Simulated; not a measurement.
# CoSr3O, a composed functional: a self-consistent calculation at fixed positions

Program: an electronic-structure code (development build), plane waves with its own PAW datasets. The cell is a known structure type with other elements put in, at an estimated volume. It was generated, and needn't be a real material.

## Input

Lengths are in Å, energies in eV and positions fractional. Keys for the starting density, mixing and convergence are left out.

```yaml
crystal:
  lattice:
    - [4.962155, 0.0, 0.0]
    - [0.0, 4.962155, 0.0]
    - [0.0, 0.0, 4.962155]
  atoms:
    - { symbol: Co, position: [0.5, 0.5, 0.5], spin: 3.0 }
    - { symbol: Sr, position: [0.5, 0.0, 0.0], spin: 0.0 }
    - { symbol: Sr, position: [0.0, 0.5, 0.0], spin: 0.0 }
    - { symbol: Sr, position: [0.0, 0.0, 0.5], spin: 0.0 }
    - { symbol: O, position: [0.0, 0.0, 0.0], spin: 0.0 }
kpoints:
  mp_grid: { grid: [2, 2, 2], shift: [0, 0, 0] }
magnetization:
  spin_polarized: true
scf:
  occupations: { method: fermi_dirac }
hamiltonian:
  pseudopotentials: { kind: paw }
  xc:
    exchange: pbe
    correlation: pbe
    exx: { coeff: 0.406, omega: 0.295 }
basis:
  ecutwfc: 420
```

## Result

The hybrid ran on the mesh above. Its free energy and density were then corrected to a 4×4×4 mesh, by adding the change that a PBE run showed between the two meshes.

- Free energy: -16337.7773 eV per cell, -3267.5555 eV per atom (its zero depends on the PAW datasets)
- Valence electrons: 53
- k-points at the start of the run: 4
- Spin: collinear
- Total spin moment of the cell: about 1.2 μB

Electrons near each atom are the smooth valence density's integral over a sphere (radii in Å: Co 1.39, Sr 1.40, O 0.95). The spheres may overlap, only waves up to 11 Å⁻¹ are summed, and the values aren't ionic charges. The spin moments are the program's own, from other spheres that don't overlap.

| Atom | Electrons | Spin moment, μB |
|---|---|---|
| Co 1 | 16.10 | 1.99 |
| Sr 2 | 8.13 | -0.04 |
| Sr 3 | 8.13 | -0.04 |
| Sr 4 | 8.13 | -0.04 |
| O 5 | 5.75 | 0.00 |

Long-wave Fourier components of the smooth valence density, as its integral over the cell times exp(-iG·r), in electrons:

| h k l | d, Å | Re | Im |
|---|---|---|---|
| 0 0 1 | 4.962 | -2.54 | 0.00 |
| 0 1 0 | 4.962 | -2.54 | 0.00 |
| 1 0 0 | 4.962 | -2.54 | 0.00 |
| 0 1 1 | 3.509 | 13.1 | 0.00 |
| 0 1 -1 | 3.509 | 13.1 | 0.00 |
| 1 0 1 | 3.509 | 13.1 | 0.00 |
| 1 0 -1 | 3.509 | 13.1 | 0.00 |
| 1 1 0 | 3.509 | 13.1 | 0.00 |
| 1 -1 0 | 3.509 | 13.1 | 0.00 |
| 1 1 1 | 2.865 | -20.8 | 0.00 |
| 1 1 -1 | 2.865 | -20.8 | 0.00 |
| 1 -1 1 | 2.865 | -20.8 | 0.00 |
| 1 -1 -1 | 2.865 | -20.8 | 0.00 |
| 0 0 2 | 2.481 | 26.1 | 0.00 |

This state isn't known to be the ground state.
